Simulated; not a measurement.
# I4As2, r2SCAN: a self-consistent calculation at fixed positions

Program: an electronic-structure code (development build), plane waves with its own PAW datasets. The cell is a known structure type with other elements put in, at an estimated volume. It was generated, and needn't be a real material.

## Input

Lengths are in Å, energies in eV and positions fractional. Keys for the starting density, mixing and convergence are left out.

```yaml
crystal:
  lattice:
    - [4.752174, 0.0, 0.0]
    - [0.0, 4.752174, 0.0]
    - [0.0, 0.0, 8.39194]
  atoms:
    - { symbol: I, position: [0.0, 0.0, 0.0] }
    - { symbol: I, position: [0.5, 0.5, 0.0] }
    - { symbol: I, position: [0.5, 0.0, 0.675] }
    - { symbol: I, position: [0.0, 0.5, 0.325] }
    - { symbol: As, position: [0.5, 0.0, 0.275] }
    - { symbol: As, position: [0.0, 0.5, 0.725] }
kpoints:
  mp_grid: { grid: [4, 4, 2], shift: [0.0, 0.0, 0.5] }
magnetization:
  spin_polarized: false
scf:
  occupations: { method: fermi_dirac }
  lower_state_search: "off"
hamiltonian:
  pseudopotentials: { kind: paw }
  xc: r2scan
basis:
  ecutwfc: 500
```

## Result

- Free energy: -39837.1556 eV per cell, -6639.5259 eV per atom (its zero depends on the PAW datasets)
- Energy extrapolated to zero smearing: -39837.0790 eV per cell
- Valence electrons: 98
- k-points at the start of the run: 6
- Spin: not polarised

Electrons near each atom are the smooth valence density's integral over a sphere (radii in Å: I 1.40, As 1.40). The spheres may overlap, only waves up to 11 Å⁻¹ are summed, and the values aren't ionic charges.

| Atom | Electrons |
|---|---|
| I 1 | 15.03 |
| I 2 | 15.03 |
| I 3 | 14.94 |
| I 4 | 14.94 |
| As 5 | 13.43 |
| As 6 | 13.43 |

Long-wave Fourier components of the smooth valence density, as its integral over the cell times exp(-iG·r), in electrons:

| h k l | d, Å | Re | Im |
|---|---|---|---|
| 0 0 1 | 8.392 | 12.7 | 0.00 |
| 0 0 2 | 4.196 | -12.0 | 0.00 |
| 0 1 1 | 4.135 | 0.00 | -0.78 |
| 0 1 -1 | 4.135 | 0.00 | 0.78 |
| 1 0 1 | 4.135 | 0.00 | 0.78 |
| 1 0 -1 | 4.135 | 0.00 | -0.78 |
| 1 1 0 | 3.360 | -21.1 | 0.00 |
| 1 -1 0 | 3.360 | -21.1 | 0.00 |
| 0 1 2 | 3.145 | 0.00 | -10.7 |
| 0 1 -2 | 3.145 | 0.00 | 10.7 |
| 1 0 2 | 3.145 | 0.00 | 10.7 |
| 1 0 -2 | 3.145 | 0.00 | -10.7 |
| 1 1 1 | 3.119 | 33.4 | 0.00 |
| 1 1 -1 | 3.119 | 33.4 | 0.00 |

This state isn't known to be the ground state.
